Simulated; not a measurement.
# MgSnLi2, PBE: a self-consistent calculation at fixed positions

Program: an electronic-structure code (development build), plane waves with its own PAW datasets. The cell is a known structure type with other elements put in, then strained and with its atoms displaced. It was generated, and needn't be a real material.

## Input

Lengths are in Å, energies in eV and positions fractional. Keys for the starting density, mixing and convergence are left out.

```yaml
crystal:
  lattice:
    - [0.013661, 3.371013, 3.37798]
    - [3.383158, 0.006966, 3.384675]
    - [3.381132, 3.375682, 0.008992]
  atoms:
    - { symbol: Mg, position: [0.982779, 0.002913, 5.0e-06] }
    - { symbol: Sn, position: [0.503104, 0.486419, 0.487997] }
    - { symbol: Li, position: [0.250585, 0.250877, 0.256523] }
    - { symbol: Li, position: [0.758784, 0.746211, 0.756511] }
kpoints:
  mp_grid: { grid: [5, 5, 5], shift: [0.0, 0.5, 0.0] }
magnetization:
  spin_polarized: false
scf:
  occupations: { method: fermi_dirac }
  lower_state_search: "off"
hamiltonian:
  pseudopotentials: { kind: paw }
  xc: pbe
basis:
  ecutwfc: 420
```

## Result

- Free energy: -8358.7219 eV per cell, -2089.6805 eV per atom (its zero depends on the PAW datasets)
- Energy extrapolated to zero smearing: -8358.7127 eV per cell
- Valence electrons: 30
- k-points at the start of the run: 63
- Spin: not polarised

Electrons near each atom are the smooth valence density's integral over a sphere (radii in Å: Mg 1.40, Sn 1.40, Li 1.40). The spheres may overlap, only waves up to 11 Å⁻¹ are summed, and the values aren't ionic charges.

| Atom | Electrons |
|---|---|
| Mg 1 | 8.81 |
| Sn 2 | 12.26 |
| Li 3 | 2.74 |
| Li 4 | 2.74 |

Long-wave Fourier components of the smooth valence density, as its integral over the cell times exp(-iG·r), in electrons:

| h k l | d, Å | Re | Im |
|---|---|---|---|
| 1 1 1 | 3.907 | -2.10 | -0.69 |
| 0 1 0 | 3.897 | -2.12 | -0.99 |
| 0 0 1 | 3.893 | -2.08 | -0.75 |
| 1 0 0 | 3.886 | -2.03 | 1.05 |
| 1 1 0 | 3.377 | 12.4 | 1.35 |
| 0 1 1 | 3.375 | 12.3 | 1.43 |
| 1 0 1 | 3.370 | 12.4 | 1.59 |
| 1 2 1 | 2.393 | 15.8 | 1.73 |
| 1 1 2 | 2.389 | 15.8 | 1.62 |
| 2 1 1 | 2.386 | 15.8 | 1.74 |
| 0 1 -1 | 2.385 | 16.0 | 0.11 |
| 1 0 -1 | 2.382 | 15.9 | 0.12 |
| 1 -1 0 | 2.381 | 15.9 | 0.01 |
| 1 2 2 | 2.040 | 0.74 | -1.16 |

This state isn't known to be the ground state.
